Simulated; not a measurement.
# Y2O2BrCo, PBE +U with spin-orbit coupling: a self-consistent calculation at fixed positions

Program: an electronic-structure code (development build), plane waves with its own PAW datasets. The cell is a crystal's, with a point defect. It was generated, and needn't be a real material.

## Input

Lengths are in Å, energies in eV and positions fractional. Keys for the starting density, mixing and convergence are left out.

```yaml
crystal:
  lattice:
    - [3.891975, 0.007899, 0.005031]
    - [0.007899, 3.899595, 0.012232]
    - [0.008503, 0.020675, 6.664684]
  atoms:
    - { symbol: "Y", position: [0.99291, 0.485813, 0.188782] }
    - { symbol: "Y", position: [0.500929, 0.000977, 0.828875] }
    - { symbol: O, position: [0.055169, 0.040876, 0.018571] }
    - { symbol: O, position: [0.562818, 0.540416, 0.979401] }
    - { symbol: Br, position: [0.008321, 0.457513, 0.634204] }
    - { symbol: Co, position: [0.514103, 0.007558, 0.36871], spin: 3, spin_axis: [1.0, 0.00203, 0.00129] }
kpoints:
  mp_grid: { grid: [5, 5, 3], shift: [0.0, 0.0, 0.0] }
magnetization:
  noncollinear: true
  spin_orbit: true
scf:
  occupations: { method: fermi_dirac, width: 0.0114 }
hamiltonian:
  pseudopotentials: { kind: paw_fr }
  xc: pbe
  hubbard:
    projectors: all-electron-ortho-atomic
    sites: [{ species: Co, l: d, u_eff: 3.66 }]
total_charge: 2
basis:
  ecutwfc: 420
```

## Result

- Free energy: -16769.3514 eV per cell, -2794.8919 eV per atom (its zero depends on the PAW datasets)
- Energy extrapolated to zero smearing: -16769.3514 eV per cell
- Valence electrons: 56
- k-points at the start of the run: 75
- Spin: spinor wavefunctions
- Total spin moment of the cell: about (2.0, 0.0, 0.0) μB

Electrons near each atom are the smooth valence density's integral over a sphere (radii in Å: Y 1.40, O 0.95, Br 1.40, Co 1.39). The spheres may overlap, only waves up to 11 Å⁻¹ are summed, and the values aren't ionic charges. The spin moments are the program's own, under a smooth weight round each atom that overlaps its neighbours', so an atom can show some of a neighbour's spin and they needn't add up to the total.

| Atom | Electrons | Spin moment (x, y, z), μB |
|---|---|---|
| Y 1 | 8.90 | 0.00, 0.00, 0.00 |
| Y 2 | 8.96 | 0.00, 0.00, 0.00 |
| O 3 | 5.63 | -0.01, 0.00, 0.00 |
| O 4 | 5.64 | -0.01, 0.00, 0.00 |
| Br 5 | 5.94 | -0.01, 0.00, 0.00 |
| Co 6 | 15.76 | 1.83, 0.03, -0.02 |

Eigenvalues of the Hubbard occupation matrices (spin and orbital together):

- Co 6 3d: 0.01 0.01 0.95 0.96 0.97 0.97 0.98 0.98 0.99 0.99

Long-wave Fourier components of the smooth valence density, as its integral over the cell times exp(-iG·r), in electrons:

| h k l | d, Å | Re | Im |
|---|---|---|---|
| 0 0 1 | 6.665 | 4.68 | -7.53 |
| 0 1 0 | 3.900 | 9.93 | -2.45 |
| 1 0 0 | 3.892 | -9.66 | 1.58 |
| 0 1 1 | 3.375 | -6.65 | -1.79 |
| 1 0 1 | 3.365 | 6.85 | 0.02 |
| 1 0 -1 | 3.357 | 5.31 | -0.69 |
| 0 1 -1 | 3.357 | -5.59 | 3.46 |
| 0 0 2 | 3.332 | 0.67 | 10.7 |
| 1 1 0 | 2.760 | -16.8 | -4.46 |
| 1 -1 0 | 2.749 | -15.2 | 0.45 |
| 1 1 1 | 2.556 | 12.7 | 1.48 |
| 1 1 -1 | 2.545 | 10.9 | -12.8 |
| 1 -1 -1 | 2.544 | 13.1 | -8.87 |
| 0 1 2 | 2.541 | -0.73 | 18.3 |

This state isn't known to be the ground state.
